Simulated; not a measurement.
# Ge4Lu2Be4, PBE: a self-consistent calculation at fixed positions

Program: an electronic-structure code (development build), plane waves with its own PAW datasets. The cell is a known structure type with other elements put in, then strained and with its atoms displaced. It was generated, and needn't be a real material.

## Input

Lengths are in Å, energies in eV and positions fractional. Keys for the starting density, mixing and convergence are left out.

```yaml
crystal:
  lattice:
    - [4.11146, -0.008483, 0.004487]
    - [-0.008483, 4.092413, -0.022065]
    - [0.011073, -0.054448, 10.110956]
  atoms:
    - { symbol: Ge, position: [0.287338, 0.312775, 0.356422] }
    - { symbol: Ge, position: [0.720013, 0.740795, 0.637856] }
    - { symbol: Lu, position: [0.193211, 0.187381, 0.713531] }
    - { symbol: Lu, position: [0.770255, 0.736721, 0.262231] }
    - { symbol: Be, position: [0.283239, 0.296169, 0.131819] }
    - { symbol: Be, position: [0.739002, 0.6936, 0.859234] }
    - { symbol: Ge, position: [0.782036, 0.116333, 0.983602] }
    - { symbol: Ge, position: [0.228072, 0.743508, 0.009998] }
    - { symbol: Be, position: [0.777703, 0.293235, 0.5095] }
    - { symbol: Be, position: [0.223431, 0.798086, 0.499881] }
kpoints:
  mp_grid: { grid: [5, 5, 2], shift: [0.0, 0.5, 0.0] }
magnetization:
  spin_polarized: false
scf:
  occupations: { method: fermi_dirac }
  lower_state_search: "off"
hamiltonian:
  pseudopotentials: { kind: paw }
  xc: pbe
basis:
  ecutwfc: 420
```

## Result

- Free energy: -47016.0447 eV per cell, -4701.6045 eV per atom (its zero depends on the PAW datasets)
- Energy extrapolated to zero smearing: -47015.9785 eV per cell
- Valence electrons: 114
- k-points at the start of the run: 26
- Spin: not polarised

Electrons near each atom are the smooth valence density's integral over a sphere (radii in Å: Ge 1.40, Lu 1.40, Be 1.31). The spheres may overlap, only waves up to 11 Å⁻¹ are summed, and the values aren't ionic charges.

| Atom | Electrons |
|---|---|
| Ge 1 | 13.10 |
| Ge 2 | 13.23 |
| Lu 3 | 22.86 |
| Lu 4 | 22.80 |
| Be 5 | 1.92 |
| Be 6 | 1.99 |
| Ge 7 | 13.07 |
| Ge 8 | 13.07 |
| Be 9 | 1.81 |
| Be 10 | 1.78 |

Long-wave Fourier components of the smooth valence density, as its integral over the cell times exp(-iG·r), in electrons:

| h k l | d, Å | Re | Im |
|---|---|---|---|
| 0 0 1 | 10.111 | 1.21 | -0.14 |
| 0 0 2 | 5.055 | -19.1 | -5.61 |
| 1 0 0 | 4.111 | 8.65 | 1.10 |
| 0 1 0 | 4.092 | 8.22 | 5.99 |
| 1 0 1 | 3.811 | 21.2 | 6.96 |
| 0 1 -1 | 3.808 | -11.8 | -7.16 |
| 1 0 -1 | 3.806 | -12.6 | -2.73 |
| 0 1 1 | 3.779 | 29.0 | 17.8 |
| 0 0 3 | 3.370 | 51.3 | 5.95 |
| 0 1 -2 | 3.198 | -6.89 | 5.97 |
| 1 0 2 | 3.193 | 1.29 | -4.65 |
| 1 0 -2 | 3.186 | -8.05 | 0.40 |
| 0 1 2 | 3.164 | 13.5 | -3.83 |
| 1 -1 0 | 2.906 | 37.9 | 5.55 |

This state isn't known to be the ground state.
